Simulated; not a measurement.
# Eu6Ag4, a composed functional: a self-consistent calculation at fixed positions

Program: an electronic-structure code (development build), plane waves with its own PAW datasets. The cell is a known structure type with other elements put in, at an estimated volume. It was generated, and needn't be a real material.

## Input

Lengths are in Å, energies in eV and positions fractional. Keys for the starting density, mixing and convergence are left out.

```yaml
crystal:
  lattice:
    - [8.92253615, 0.0, 0.0]
    - [0.0, 8.92253615, 0.0]
    - [0.0, 0.0, 4.57905499]
  atoms:
    - { symbol: Eu, position: [0.181, 0.681, 0.5] }
    - { symbol: Eu, position: [0.319, 0.181, 0.5] }
    - { symbol: Eu, position: [0.819, 0.319, 0.5] }
    - { symbol: Eu, position: [0.681, 0.819, 0.5] }
    - { symbol: Ag, position: [0.389, 0.889, 0.0] }
    - { symbol: Ag, position: [0.111, 0.389, 0.0] }
    - { symbol: Ag, position: [0.611, 0.111, 0.0] }
    - { symbol: Ag, position: [0.889, 0.611, 0.0] }
    - { symbol: Eu, position: [0.0, 0.0, 0.0] }
    - { symbol: Eu, position: [0.5, 0.5, 0.0] }
kpoints:
  mp_grid: { grid: [2, 2, 4], shift: [0.5, 0.5, 0.5] }
magnetization:
  spin_polarized: false
scf:
  occupations: { method: fermi_dirac, width: 0.0232 }
  lower_state_search: "off"
hamiltonian:
  pseudopotentials: { kind: paw }
  xc:
    exchange: { pbe: { weight: 1.0, kappa: 1.131, mu: 0.1036 } }
    correlation: lyp
basis:
  ecutwfc: 420
```

## Result

- Free energy: -81665.0403 eV per cell, -8166.5040 eV per atom (its zero depends on the PAW datasets)
- Energy extrapolated to zero smearing: -81664.7827 eV per cell
- Valence electrons: 178
- k-points at the start of the run: 2
- Spin: not polarised

Electrons near each atom are the smooth valence density's integral over a sphere (radii in Å: Eu 1.40, Ag 1.40). The spheres may overlap, only waves up to 11 Å⁻¹ are summed, and the values aren't ionic charges.

| Atom | Electrons |
|---|---|
| Eu 1 | 14.62 |
| Eu 2 | 14.62 |
| Eu 3 | 14.62 |
| Eu 4 | 14.62 |
| Ag 5 | 17.99 |
| Ag 6 | 17.99 |
| Ag 7 | 17.99 |
| Ag 8 | 17.99 |
| Eu 9 | 14.64 |
| Eu 10 | 14.64 |

Long-wave Fourier components of the smooth valence density, as its integral over the cell times exp(-iG·r), in electrons:

| h k l | d, Å | Re | Im |
|---|---|---|---|
| 1 1 0 | 6.309 | -21.7 | 0.00 |
| 1 -1 0 | 6.309 | -21.7 | 0.00 |
| 0 0 1 | 4.579 | 37.8 | 0.00 |
| 0 2 0 | 4.461 | 3.49 | 0.00 |
| 2 0 0 | 4.461 | 3.49 | 0.00 |
| 1 2 0 | 3.990 | 5.13 | 0.00 |
| 1 -2 0 | 3.990 | -5.13 | 0.00 |
| 2 1 0 | 3.990 | -5.13 | 0.00 |
| 2 -1 0 | 3.990 | 5.13 | 0.00 |
| 1 1 1 | 3.706 | -3.39 | 0.00 |
| 1 1 -1 | 3.706 | -3.39 | 0.00 |
| 1 -1 1 | 3.706 | -3.39 | 0.00 |
| 1 -1 -1 | 3.706 | -3.39 | 0.00 |
| 0 2 1 | 3.195 | 55.7 | 0.00 |

A later search on this cell and these settings reached a state 19 meV per atom lower, so the state above isn't the ground state.
